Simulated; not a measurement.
# InAg2Sc, a composed functional: a self-consistent calculation at fixed positions

Program: an electronic-structure code (development build), plane waves with its own PAW datasets. The cell is a known structure type with other elements put in, at an estimated volume. It was generated, and needn't be a real material.

## Input

Lengths are in Å, energies in eV and positions fractional. Keys for the starting density, mixing and convergence are left out.

```yaml
crystal:
  lattice:
    - [0.0, 3.43013, 3.43013]
    - [3.43013, 0.0, 3.43013]
    - [3.43013, 3.43013, 0.0]
  atoms:
    - { symbol: In, position: [0.0, 0.0, 0.0] }
    - { symbol: Ag, position: [0.25, 0.25, 0.25] }
    - { symbol: Ag, position: [0.75, 0.75, 0.75] }
    - { symbol: Sc, position: [0.5, 0.5, 0.5] }
kpoints:
  mp_grid: { grid: [5, 5, 5], shift: [0.0, 0.0, 0.0] }
magnetization:
  spin_polarized: false
scf:
  occupations: { method: fermi_dirac }
  lower_state_search: "off"
hamiltonian:
  pseudopotentials: { kind: paw }
  xc: { exchange: { b88: 0.75, rpbe: 0.25 }, correlation: lyp }
basis:
  ecutwfc: 420
```

## Result

- Free energy: -22960.0577 eV per cell, -5740.0144 eV per atom (its zero depends on the PAW datasets)
- Energy extrapolated to zero smearing: -22960.0300 eV per cell
- Valence electrons: 62
- k-points at the start of the run: 10
- Spin: not polarised

Electrons near each atom are the smooth valence density's integral over a sphere (radii in Å: In 1.40, Ag 1.40, Sc 1.40). The spheres may overlap, only waves up to 11 Å⁻¹ are summed, and the values aren't ionic charges.

| Atom | Electrons |
|---|---|
| In 1 | 11.52 |
| Ag 2 | 18.14 |
| Ag 3 | 18.14 |
| Sc 4 | 9.46 |

Long-wave Fourier components of the smooth valence density, as its integral over the cell times exp(-iG·r), in electrons:

| h k l | d, Å | Re | Im |
|---|---|---|---|
| 0 0 1 | 3.961 | 1.61 | 0.00 |
| 0 1 0 | 3.961 | 1.61 | 0.00 |
| 1 0 0 | 3.961 | 1.61 | 0.00 |
| 1 1 1 | 3.961 | 1.61 | 0.00 |
| 0 1 1 | 3.430 | -12.2 | 0.00 |
| 1 0 1 | 3.430 | -12.2 | 0.00 |
| 1 1 0 | 3.430 | -12.2 | 0.00 |
| 1 1 2 | 2.425 | 32.2 | 0.00 |
| 1 2 1 | 2.425 | 32.2 | 0.00 |
| 1 -1 0 | 2.425 | 32.2 | 0.00 |
| 2 1 1 | 2.425 | 32.2 | 0.00 |
| 0 1 -1 | 2.425 | 32.2 | 0.00 |
| 1 0 -1 | 2.425 | 32.2 | 0.00 |
| 0 1 2 | 2.068 | 0.65 | 0.00 |

This state isn't known to be the ground state.
